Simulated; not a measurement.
# Zr4Pd8, r2SCAN: a self-consistent calculation at fixed positions

Program: an electronic-structure code (development build), plane waves with its own PAW datasets. The cell is a known structure type with other elements put in, then strained and with its atoms displaced. It was generated, and needn't be a real material.

## Input

Lengths are in Å, energies in eV and positions fractional. Keys for the starting density, mixing and convergence are left out.

```yaml
crystal:
  lattice:
    - [5.4234, 0.004927, -0.066134]
    - [-2.707433, 4.556878, 0.005167]
    - [-0.108019, -0.052619, 8.770699]
  atoms:
    - { symbol: Zr, position: [0.363078, 0.724103, 0.063198] }
    - { symbol: Zr, position: [0.644827, 0.39143, 0.574872] }
    - { symbol: Zr, position: [0.247658, 0.621714, 0.453395] }
    - { symbol: Zr, position: [0.656426, 0.287652, 0.942345] }
    - { symbol: Pd, position: [0.810525, 0.726648, 0.27023] }
    - { symbol: Pd, position: [0.217207, 0.86164, 0.782394] }
    - { symbol: Pd, position: [0.324522, 0.202232, 0.31537] }
    - { symbol: Pd, position: [0.186273, 0.292133, 0.786716] }
    - { symbol: Pd, position: [0.80218, 0.169162, 0.228288] }
    - { symbol: Pd, position: [0.672001, 0.842143, 0.75874] }
    - { symbol: Pd, position: [0.948527, 0.944027, 0.95997] }
    - { symbol: Pd, position: [0.994794, 0.998885, 0.506938] }
kpoints:
  mp_grid: { grid: [4, 4, 2], shift: [0.0, 0.5, 0.0] }
magnetization:
  spin_polarized: false
scf:
  occupations: { method: gaussian, width: 0.0194 }
  lower_state_search: "off"
hamiltonian:
  pseudopotentials: { kind: paw }
  xc: r2scan
basis:
  ecutwfc: 500
```

## Result

- Free energy: -72665.8114 eV per cell, -6055.4843 eV per atom (its zero depends on the PAW datasets)
- Energy extrapolated to zero smearing: -72665.8109 eV per cell
- Valence electrons: 192
- k-points at the start of the run: 16
- Spin: not polarised

Electrons near each atom are the smooth valence density's integral over a sphere (radii in Å: Zr 1.40, Pd 1.40). The spheres may overlap, only waves up to 11 Å⁻¹ are summed, and the values aren't ionic charges.

| Atom | Electrons |
|---|---|
| Zr 1 | 9.92 |
| Zr 2 | 9.92 |
| Zr 3 | 9.84 |
| Zr 4 | 10.00 |
| Pd 5 | 17.53 |
| Pd 6 | 17.76 |
| Pd 7 | 17.57 |
| Pd 8 | 17.76 |
| Pd 9 | 17.45 |
| Pd 10 | 17.83 |
| Pd 11 | 18.06 |
| Pd 12 | 17.67 |

Long-wave Fourier components of the smooth valence density, as the integral over the cell of the density times exp(-iG·r), in electrons:

| h k l | d, Å | Re | Im |
|---|---|---|---|
| 0 0 1 | 8.768 | 1.19 | 7.28 |
| 1 0 0 | 4.664 | 18.9 | 3.60 |
| 1 -1 0 | 4.657 | 35.6 | 1.45 |
| 0 1 0 | 4.559 | 35.8 | 2.79 |
| 0 0 2 | 4.384 | -27.8 | 27.4 |
| 1 0 -1 | 4.165 | -19.7 | 6.87 |
| 1 -1 -1 | 4.138 | -4.46 | 5.06 |
| 1 -1 1 | 4.088 | -16.5 | 10.5 |
| 1 0 1 | 4.072 | 15.9 | 6.42 |
| 0 1 -1 | 4.065 | 19.3 | -1.58 |
| 0 1 1 | 4.025 | -3.87 | 12.5 |
| 1 0 -2 | 3.239 | -6.31 | -9.12 |
| 1 -1 -2 | 3.216 | -11.5 | -21.5 |
| 0 1 -2 | 3.179 | -7.38 | -5.40 |

This state isn't known to be the ground state.
